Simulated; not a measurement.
# Mg10C4, a composed functional: a self-consistent calculation at fixed positions

Program: an electronic-structure code (development build), plane waves with its own PAW datasets. The cell is a known structure type with other elements put in, at an estimated volume. It was generated, and needn't be a real material.

## Input

Lengths are in Å, energies in eV and positions fractional. Keys for the starting density, mixing and convergence are left out.

```yaml
crystal:
  lattice:
    - [0.0, 0.0, 5.658399]
    - [6.442304, -3.297756, 2.8292]
    - [6.442304, 3.297756, -2.8292]
  atoms:
    - { symbol: Mg, position: [0.25, 0.26, 0.26] }
    - { symbol: Mg, position: [0.25, 0.74, 0.74] }
    - { symbol: Mg, position: [0.75, 0.74, 0.74] }
    - { symbol: Mg, position: [0.75, 0.26, 0.26] }
    - { symbol: Mg, position: [0.25, 0.5, 0.5] }
    - { symbol: Mg, position: [0.75, 0.5, 0.5] }
    - { symbol: C, position: [0.755, 0.367, 0.877] }
    - { symbol: C, position: [0.245, 0.633, 0.123] }
    - { symbol: C, position: [0.745, 0.877, 0.367] }
    - { symbol: C, position: [0.255, 0.123, 0.633] }
    - { symbol: Mg, position: [0.155, 0.922, 0.232] }
    - { symbol: Mg, position: [0.845, 0.078, 0.768] }
    - { symbol: Mg, position: [0.345, 0.232, 0.922] }
    - { symbol: Mg, position: [0.655, 0.768, 0.078] }
kpoints:
  mp_grid: { grid: [4, 3, 3], shift: [0.0, 0.5, 0.5] }
magnetization:
  spin_polarized: false
scf:
  occupations: { method: gaussian, width: 0.1543 }
  lower_state_search: "off"
hamiltonian:
  pseudopotentials: { kind: paw }
  xc: { exchange: r2scan, correlation: pbesol }
basis:
  ecutwfc: 500
```

## Result

- Free energy: -20281.4111 eV per cell, -1448.6722 eV per atom (its zero depends on the PAW datasets)
- Energy extrapolated to zero smearing: -20281.3754 eV per cell
- Valence electrons: 116
- k-points at the start of the run: 14
- Spin: not polarised

Electrons near each atom are the smooth valence density's integral over a sphere (radii in Å: Mg 1.40, C 1.06). The spheres may overlap, only waves up to 11 Å⁻¹ are summed, and the values aren't ionic charges.

| Atom | Electrons |
|---|---|
| Mg 1 | 8.83 |
| Mg 2 | 8.83 |
| Mg 3 | 8.83 |
| Mg 4 | 8.83 |
| Mg 5 | 8.95 |
| Mg 6 | 8.95 |
| C 7 | 3.30 |
| C 8 | 3.30 |
| C 9 | 3.30 |
| C 10 | 3.30 |
| Mg 11 | 8.87 |
| Mg 12 | 8.87 |
| Mg 13 | 8.87 |
| Mg 14 | 8.87 |

Long-wave Fourier components of the smooth valence density, as its integral over the cell times exp(-iG·r), in electrons:

| h k l | d, Å | Re | Im |
|---|---|---|---|
| 0 1 1 | 6.442 | 3.25 | 0.00 |
| 0 0 1 | 5.871 | -2.06 | 0.00 |
| 0 1 0 | 5.871 | -2.06 | 0.00 |
| 0 1 2 | 3.599 | -7.85 | 0.00 |
| 0 2 1 | 3.599 | -7.85 | 0.00 |
| 1 0 -2 | 3.573 | -9.40 | 0.00 |
| 1 1 1 | 3.573 | -9.41 | 0.00 |
| 1 2 0 | 3.573 | 9.40 | 0.00 |
| 1 -1 -1 | 3.573 | 9.41 | 0.00 |
| 0 1 -1 | 3.298 | 22.6 | 0.00 |
| 0 2 2 | 3.221 | 21.9 | 0.00 |
| 0 0 2 | 2.936 | -20.0 | 0.00 |
| 0 2 0 | 2.936 | -20.0 | 0.00 |
| 2 1 -1 | 2.829 | -4.67 | 0.00 |

This state isn't known to be the ground state.
